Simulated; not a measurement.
# Au2Sn2, PBE: a self-consistent calculation at fixed positions

Program: an electronic-structure code (development build), plane waves with its own PAW datasets. The cell is strained, with displaced atoms. It was generated, and needn't be a real material.

## Input

Lengths are in Å, energies in eV and positions fractional. Keys for the starting density, mixing and convergence are left out.

```yaml
crystal:
  lattice:
    - [4.28527, 0.019489, -0.034538]
    - [-2.125757, 3.771024, -0.03665]
    - [-0.044125, -0.079543, 5.488335]
  atoms:
    - { symbol: Au, position: [0.010336, 0.97944, 0.995502] }
    - { symbol: Au, position: [0.988333, 0.937499, 0.548391] }
    - { symbol: Sn, position: [0.316222, 0.679633, 0.246593] }
    - { symbol: Sn, position: [0.679471, 0.320534, 0.726524] }
kpoints:
  mp_grid: { grid: [5, 5, 4], shift: [0.5, 0.5, 0.5] }
magnetization:
  spin_polarized: false
scf:
  occupations: { method: fermi_dirac, width: 0.0977 }
  lower_state_search: "off"
hamiltonian:
  pseudopotentials: { kind: paw }
  xc: pbe
basis:
  ecutwfc: 420
```

## Result

- Free energy: -38346.8080 eV per cell, -9586.7020 eV per atom (its zero depends on the PAW datasets)
- Energy extrapolated to zero smearing: -38346.7848 eV per cell
- Valence electrons: 66
- k-points at the start of the run: 50
- Spin: not polarised

Electrons near each atom are the smooth valence density's integral over a sphere (radii in Å: Au 1.40, Sn 1.40). The spheres may overlap, only waves up to 11 Å⁻¹ are summed, and the values aren't ionic charges.

| Atom | Electrons |
|---|---|
| Au 1 | 18.05 |
| Au 2 | 18.15 |
| Sn 3 | 12.22 |
| Sn 4 | 12.33 |

Long-wave Fourier components of the smooth valence density, as its integral over the cell times exp(-iG·r), in electrons:

| h k l | d, Å | Re | Im |
|---|---|---|---|
| 0 0 1 | 5.486 | -0.70 | 5.20 |
| 0 1 0 | 3.780 | 18.2 | 7.10 |
| 1 0 0 | 3.741 | 19.5 | 0.00 |
| 1 -1 0 | 3.714 | 14.2 | -7.13 |
| 0 1 -1 | 3.155 | -12.0 | -5.37 |
| 1 0 -1 | 3.132 | 16.5 | -6.72 |
| 1 -1 1 | 3.076 | 15.4 | 6.29 |
| 1 -1 -1 | 3.075 | -12.2 | -1.59 |
| 0 1 1 | 3.072 | 15.2 | 2.11 |
| 1 0 1 | 3.051 | -14.1 | 0.85 |
| 0 0 2 | 2.743 | 4.92 | -8.08 |
| 0 1 -2 | 2.251 | 19.4 | 6.63 |
| 1 0 -2 | 2.242 | 18.4 | 3.69 |
| 1 -1 2 | 2.207 | 19.3 | -6.52 |

This state isn't known to be the ground state.
